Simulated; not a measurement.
# Fe3Ge3Er3, r2SCAN: a self-consistent calculation at fixed positions

Program: an electronic-structure code (development build), plane waves with its own PAW datasets. The cell is a known structure type with other elements put in, then strained and with its atoms displaced. It was generated, and needn't be a real material.

## Input

Lengths are in Å, energies in eV and positions fractional. Keys for the starting density, mixing and convergence are left out.

```yaml
crystal:
  lattice:
    - [3.283656, 5.912776, 0.05537]
    - [-3.436725, 6.00115, 0.038247]
    - [0.010098, 0.031876, 3.988833]
  atoms:
    - { symbol: Fe, position: [0.241708, 0.736532, 0.517585] }
    - { symbol: Fe, position: [0.732953, 0.0272, 0.536845] }
    - { symbol: Fe, position: [0.020644, 0.214707, 0.514275] }
    - { symbol: Ge, position: [0.00347, 0.005469, 0.040227] }
    - { symbol: Ge, position: [0.347976, 0.360766, 0.497165] }
    - { symbol: Ge, position: [0.66644, 0.665204, 0.495496] }
    - { symbol: Er, position: [0.541665, 0.431461, 0.000336] }
    - { symbol: Er, position: [0.411593, 0.002271, 0.969797] }
    - { symbol: Er, position: [0.984646, 0.590875, 0.967217] }
kpoints:
  mp_grid: { grid: [3, 3, 5], shift: [0.0, 0.0, 0.5] }
magnetization:
  spin_polarized: false
scf:
  occupations: { method: fermi_dirac }
  lower_state_search: standard
hamiltonian:
  pseudopotentials: { kind: paw }
  xc: r2scan
basis:
  ecutwfc: 500
```

## Result

- Free energy: -62656.0103 eV per cell, -6961.7789 eV per atom (its zero depends on the PAW datasets)
- Energy extrapolated to zero smearing: -62655.3769 eV per cell
- Valence electrons: 156
- k-points at the start of the run: 23
- Spin: not polarised

Electrons near each atom are the smooth valence density's integral over a sphere (radii in Å: Fe 1.40, Ge 1.40, Er 1.40). The spheres may overlap, only waves up to 11 Å⁻¹ are summed, and the values aren't ionic charges.

| Atom | Electrons |
|---|---|
| Fe 1 | 15.74 |
| Fe 2 | 15.58 |
| Fe 3 | 15.51 |
| Ge 4 | 13.16 |
| Ge 5 | 13.48 |
| Ge 6 | 13.19 |
| Er 7 | 20.21 |
| Er 8 | 20.07 |
| Er 9 | 20.05 |

Long-wave Fourier components of the smooth valence density, as its integral over the cell times exp(-iG·r), in electrons:

| h k l | d, Å | Re | Im |
|---|---|---|---|
| 1 1 0 | 5.955 | 5.13 | 4.66 |
| 0 1 0 | 5.918 | -0.12 | 0.69 |
| 1 0 0 | 5.787 | -3.26 | -4.92 |
| 0 0 1 | 3.988 | -0.30 | 9.01 |
| 1 2 0 | 3.458 | 0.02 | -15.5 |
| 2 1 0 | 3.380 | -2.92 | -8.06 |
| 1 -1 0 | 3.359 | 6.30 | -3.51 |
| 1 1 1 | 3.338 | -9.50 | -7.43 |
| 0 1 1 | 3.312 | -4.54 | 2.83 |
| 1 0 1 | 3.303 | -3.05 | -2.16 |
| 0 1 -1 | 3.303 | -1.61 | 1.12 |
| 1 1 -1 | 3.290 | -5.36 | 4.85 |
| 1 0 -1 | 3.265 | -3.01 | -0.60 |
| 2 2 0 | 2.977 | 13.3 | 10.7 |

This state isn't known to be the ground state.
